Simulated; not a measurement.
# TbSi2Ag2, r2SCAN: a self-consistent calculation at fixed positions

Program: an electronic-structure code (development build), plane waves with its own PAW datasets. The cell is strained, with displaced atoms. It was generated, and needn't be a real material.

## Input

Lengths are in Å, energies in eV and positions fractional. Keys for the starting density, mixing and convergence are left out.

```yaml
crystal:
  lattice:
    - [0.021013, 4.250517, 0.061164]
    - [4.174314, 0.021013, -0.126515]
    - [2.261899, 2.056365, -5.518222]
  atoms:
    - { symbol: Tb, position: [0.000158, 0.944188, 0.967158] }
    - { symbol: Si, position: [0.403123, 0.348653, 0.171041] }
    - { symbol: Si, position: [0.578963, 0.63772, 0.76777] }
    - { symbol: Ag, position: [0.787436, 0.220637, 0.514828] }
    - { symbol: Ag, position: [0.188727, 0.779539, 0.513443] }
kpoints:
  mp_grid: { grid: [5, 5, 4], shift: [0.5, 0.0, 0.0] }
magnetization:
  spin_polarized: false
scf:
  occupations: { method: methfessel_paxton, width: 0.017 }
hamiltonian:
  pseudopotentials: { kind: paw }
  xc: r2scan
basis:
  ecutwfc: 500
```

## Result

- Free energy: -26438.1021 eV per cell, -5287.6204 eV per atom (its zero depends on the PAW datasets)
- Energy extrapolated to zero smearing: -26438.1021 eV per cell
- Valence electrons: 65
- k-points at the start of the run: 51
- Spin: not polarised

Electrons near each atom are the smooth valence density's integral over a sphere (radii in Å: Tb 1.40, Si 1.40, Ag 1.40). The spheres may overlap, only waves up to 11 Å⁻¹ are summed, and the values aren't ionic charges.

| Atom | Electrons |
|---|---|
| Tb 1 | 16.76 |
| Si 2 | 3.46 |
| Si 3 | 3.73 |
| Ag 4 | 18.33 |
| Ag 5 | 18.35 |

Long-wave Fourier components of the smooth valence density, as its integral over the cell times exp(-iG·r), in electrons:

| h k l | d, Å | Re | Im |
|---|---|---|---|
| 0 0 1 | 5.476 | -15.9 | 6.53 |
| 1 0 0 | 4.001 | 19.6 | 0.46 |
| 0 1 1 | 3.977 | 2.78 | 6.99 |
| 1 0 1 | 3.923 | 1.44 | 2.22 |
| 0 1 0 | 3.820 | 15.8 | 4.59 |
| 1 1 1 | 2.993 | -13.3 | 7.05 |
| 1 -1 0 | 2.959 | -9.33 | -5.54 |
| 0 1 2 | 2.833 | 12.2 | 6.91 |
| 1 0 -1 | 2.810 | 4.01 | -3.52 |
| 0 0 2 | 2.738 | 31.7 | -0.35 |
| 1 0 2 | 2.730 | 17.7 | 3.77 |
| 1 -1 -1 | 2.675 | 29.8 | -2.42 |
| 0 1 -1 | 2.668 | 6.83 | 1.02 |
| 1 1 2 | 2.651 | 30.7 | 5.18 |

This state isn't known to be the ground state.
